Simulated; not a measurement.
# Ga4O6, LDA with spin-orbit coupling: a self-consistent calculation at fixed positions

Program: an electronic-structure code (development build), plane waves with its own PAW datasets. The cell matches entry 2004987 of the Crystallography Open Database, at 0.991 times its volume per atom.

## Input

Lengths are in Å, energies in eV and positions fractional. Keys for the starting density, mixing and convergence are left out.

```yaml
crystal:
  lattice:
    - [0.0, 3.02782, 0.0]
    - [6.08834, -1.51391, 0.0]
    - [1.381755, 0.0, -5.612808]
  atoms:
    - { symbol: Ga, position: [0.0905, 0.181, 0.2054] }
    - { symbol: Ga, position: [0.9095, 0.819, 0.7946] }
    - { symbol: Ga, position: [0.65866, 0.31732, 0.68598] }
    - { symbol: Ga, position: [0.34134, 0.68268, 0.31402] }
    - { symbol: O, position: [0.1645, 0.329, 0.8902] }
    - { symbol: O, position: [0.8355, 0.671, 0.1098] }
    - { symbol: O, position: [0.1733, 0.3466, 0.4368] }
    - { symbol: O, position: [0.8267, 0.6534, 0.5632] }
    - { symbol: O, position: [0.4959, 0.9918, 0.7434] }
    - { symbol: O, position: [0.5041, 0.0082, 0.2566] }
kpoints:
  mp_grid: { grid: [6, 3, 3], shift: [0.0, 0.5, 0.5] }
magnetization:
  noncollinear: true
  spin_orbit: true
scf:
  occupations: { method: cold, width: 0.0193 }
hamiltonian:
  pseudopotentials: { kind: paw_fr }
  xc: lda
total_charge: -2
basis:
  ecutwfc: 420
```

## Result

- Free energy: -18138.0884 eV per cell, -1813.8088 eV per atom (its zero depends on the PAW datasets)
- Energy extrapolated to zero smearing: -18138.0882 eV per cell
- Valence electrons: 90
- k-points at the start of the run: 28
- Spin: spinor wavefunctions, with every site's spin moment under 0.01 μB

Electrons near each atom are the smooth valence density's integral over a sphere (radii in Å: Ga 1.40, O 0.95). The spheres may overlap, only waves up to 11 Å⁻¹ are summed, and the values aren't ionic charges.

| Atom | Electrons |
|---|---|
| Ga 1 | 13.73 |
| Ga 2 | 13.73 |
| Ga 3 | 13.23 |
| Ga 4 | 13.23 |
| O 5 | 5.83 |
| O 6 | 5.83 |
| O 7 | 5.83 |
| O 8 | 5.83 |
| O 9 | 5.85 |
| O 10 | 5.85 |

Long-wave Fourier components of the smooth valence density, as its integral over the cell times exp(-iG·r), in electrons:

| h k l | d, Å | Re | Im |
|---|---|---|---|
| 0 1 0 | 5.912 | -0.34 | 0.00 |
| 0 0 1 | 5.613 | -4.70 | 0.00 |
| 0 1 1 | 4.665 | 8.52 | 0.00 |
| 0 1 -1 | 3.657 | 5.37 | 0.00 |
| 0 2 0 | 2.956 | -22.6 | 0.00 |
| 1 0 0 | 2.933 | 5.04 | 0.00 |
| 1 -1 0 | 2.933 | 5.04 | 0.00 |
| 0 2 1 | 2.919 | -27.5 | 0.00 |
| 0 1 2 | 2.809 | -21.3 | 0.00 |
| 0 0 2 | 2.806 | -27.7 | 0.00 |
| 1 0 1 | 2.665 | -12.3 | 0.00 |
| 1 -1 -1 | 2.665 | -12.3 | 0.00 |
| 1 0 -1 | 2.538 | 26.8 | 0.00 |
| 1 -1 1 | 2.538 | 26.8 | 0.00 |

This state isn't known to be the ground state.
